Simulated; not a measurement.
# F6FeNb, a composed functional: a self-consistent calculation at fixed positions

Program: an electronic-structure code (development build), plane waves with its own PAW datasets. The cell is a slab in vacuum. It was generated, and needn't be a real material.

## Input

Lengths are in Å, energies in eV and positions fractional. Keys for the starting density, mixing and convergence are left out.

```yaml
crystal:
  lattice:
    - [5.273926, 0.0, 0.0]
    - [-2.630288, 4.827396, 0.0]
    - [0.0, 0.0, 14.471094]
  atoms:
    - { symbol: F, position: [0.267605, 0.195782, 0.080051], spin: 0.0 }
    - { symbol: F, position: [0.573097, 0.039612, 0.195086], spin: 0.0 }
    - { symbol: F, position: [0.782556, 0.244529, 0.017381], spin: 0.0 }
    - { symbol: F, position: [0.023986, 0.573098, 0.156695], spin: 0.0 }
    - { symbol: F, position: [0.706659, 0.682763, 0.056418], spin: 0.0 }
    - { symbol: F, position: [0.514043, 0.511805, 0.218959], spin: 0.0 }
    - { symbol: Fe, position: [0.353344, 0.737166, 0.273859], spin: 4.0 }
    - { symbol: Nb, position: [0.655829, 0.384117, 0.127104], spin: 1.0 }
kpoints:
  mp_grid: { grid: [4, 4, 1], shift: [0.5, 0.5, 0.0] }
magnetization:
  spin_polarized: true
scf:
  occupations: { method: fermi_dirac, width: 0.0722 }
hamiltonian:
  pseudopotentials: { kind: paw }
  xc: { exchange: pbe, correlation: vwn5 }
basis:
  ecutwfc: 420
```

## Result

- Free energy: -14015.3676 eV per cell, -1751.9210 eV per atom (its zero depends on the PAW datasets)
- Energy extrapolated to zero smearing: -14015.3349 eV per cell
- Valence electrons: 71
- k-points at the start of the run: 8
- Spin: collinear
- Total spin moment of the cell: about 3.5 μB

Electrons near each atom are the smooth valence density's integral over a sphere (radii in Å: F 0.96, Fe 1.40, Nb 1.40). The spheres may overlap, only waves up to 11 Å⁻¹ are summed, and the values aren't ionic charges. The spin moments are the program's own, from other spheres that don't overlap.

| Atom | Electrons | Spin moment, μB |
|---|---|---|
| F 1 | 6.71 | 0.00 |
| F 2 | 6.79 | 0.04 |
| F 3 | 6.66 | 0.00 |
| F 4 | 6.84 | 0.01 |
| F 5 | 6.73 | 0.00 |
| F 6 | 6.85 | 0.03 |
| Fe 7 | 15.30 | 2.72 |
| Nb 8 | 12.69 | 0.00 |

Long-wave Fourier components of the smooth valence density, as its integral over the cell times exp(-iG·r), in electrons:

| h k l | d, Å | Re | Im |
|---|---|---|---|
| 0 0 1 | 14.471 | 33.6 | -49.8 |
| 0 0 2 | 7.236 | -12.9 | -31.3 |
| 0 1 0 | 4.827 | -14.1 | 2.45 |
| 0 0 3 | 4.824 | -6.61 | -0.76 |
| 1 0 0 | 4.631 | -20.1 | 5.32 |
| 1 -1 0 | 4.626 | -11.4 | -2.94 |
| 0 1 1 | 4.579 | 1.53 | -0.45 |
| 0 1 -1 | 4.579 | -15.9 | -22.2 |
| 1 0 1 | 4.411 | -5.87 | 32.1 |
| 1 0 -1 | 4.411 | 0.20 | -4.99 |
| 1 -1 1 | 4.406 | 1.75 | 1.15 |
| 1 -1 -1 | 4.406 | 0.68 | -20.9 |
| 0 1 2 | 4.016 | -6.53 | -7.97 |
| 0 1 -2 | 4.016 | 14.1 | -26.7 |

This state isn't known to be the ground state.
